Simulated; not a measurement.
# LiClO4Bi2, a composed functional: a self-consistent calculation at fixed positions

Program: an electronic-structure code (development build), plane waves with its own PAW datasets. The cell is a known structure type with other elements put in, at an estimated volume, with no exact symmetry. It was generated, and needn't be a real material.

## Input

Lengths are in Å, energies in eV and positions fractional. Keys for the starting density, mixing and convergence are left out.

```yaml
crystal:
  lattice:
    - [3.80807254, -0.01770739, -0.02328533]
    - [-0.01770739, 3.92117314, 0.06258133]
    - [-0.05374775, 0.14445111, 8.7536171]
  atoms:
    - { symbol: Li, position: [0.983388, 0.986112, 0.984991] }
    - { symbol: Cl, position: [0.000604, 0.04161, 0.487792] }
    - { symbol: O, position: [0.489909, 0.057963, 0.849016] }
    - { symbol: O, position: [0.949838, 0.560429, 0.844474] }
    - { symbol: O, position: [0.49515, 0.069945, 0.146151] }
    - { symbol: O, position: [0.965885, 0.425551, 0.150632] }
    - { symbol: Bi, position: [0.560454, 0.467541, 0.716913] }
    - { symbol: Bi, position: [0.550638, 0.477114, 0.300217] }
kpoints:
  mp_grid: { grid: [5, 5, 2], shift: [0.5, 0.0, 0.0] }
magnetization:
  spin_polarized: false
scf:
  occupations: { method: fermi_dirac }
  lower_state_search: "off"
hamiltonian:
  pseudopotentials: { kind: paw }
  xc: { exchange: { pbe: 0.76, rpw86: 0.24 }, correlation: pbe }
basis:
  ecutwfc: 420
```

## Result

- Free energy: -28393.2664 eV per cell, -3549.1583 eV per atom (its zero depends on the PAW datasets)
- Energy extrapolated to zero smearing: -28393.1545 eV per cell
- Valence electrons: 64
- k-points at the start of the run: 26
- Spin: not polarised

Electrons near each atom are the smooth valence density's integral over a sphere (radii in Å: Li 1.40, Cl 1.28, O 0.95, Bi 1.40). The spheres may overlap, only waves up to 11 Å⁻¹ are summed, and the values aren't ionic charges.

| Atom | Electrons |
|---|---|
| Li 1 | 2.74 |
| Cl 2 | 6.21 |
| O 3 | 5.58 |
| O 4 | 5.65 |
| O 5 | 5.44 |
| O 6 | 5.48 |
| Bi 7 | 13.16 |
| Bi 8 | 12.75 |

Long-wave Fourier components of the smooth valence density, as its integral over the cell times exp(-iG·r), in electrons:

| h k l | d, Å | Re | Im |
|---|---|---|---|
| 0 0 1 | 8.750 | 2.93 | 0.40 |
| 0 0 2 | 4.375 | -17.6 | 3.02 |
| 0 1 0 | 3.920 | -12.6 | -8.75 |
| 1 0 0 | 3.808 | -11.8 | 8.88 |
| 0 1 1 | 3.621 | -0.24 | -0.81 |
| 0 1 -1 | 3.535 | 5.91 | -0.18 |
| 1 0 -1 | 3.507 | 2.73 | 0.17 |
| 1 0 1 | 3.476 | 0.99 | -0.44 |
| 0 1 2 | 2.967 | 15.0 | 2.01 |
| 0 0 3 | 2.917 | -7.44 | -2.68 |
| 1 0 -2 | 2.889 | 17.3 | -4.28 |
| 0 1 -2 | 2.873 | 21.4 | 3.00 |
| 1 0 2 | 2.855 | 16.0 | -5.38 |
| 1 -1 0 | 2.743 | 2.38 | -11.5 |

This state isn't known to be the ground state.
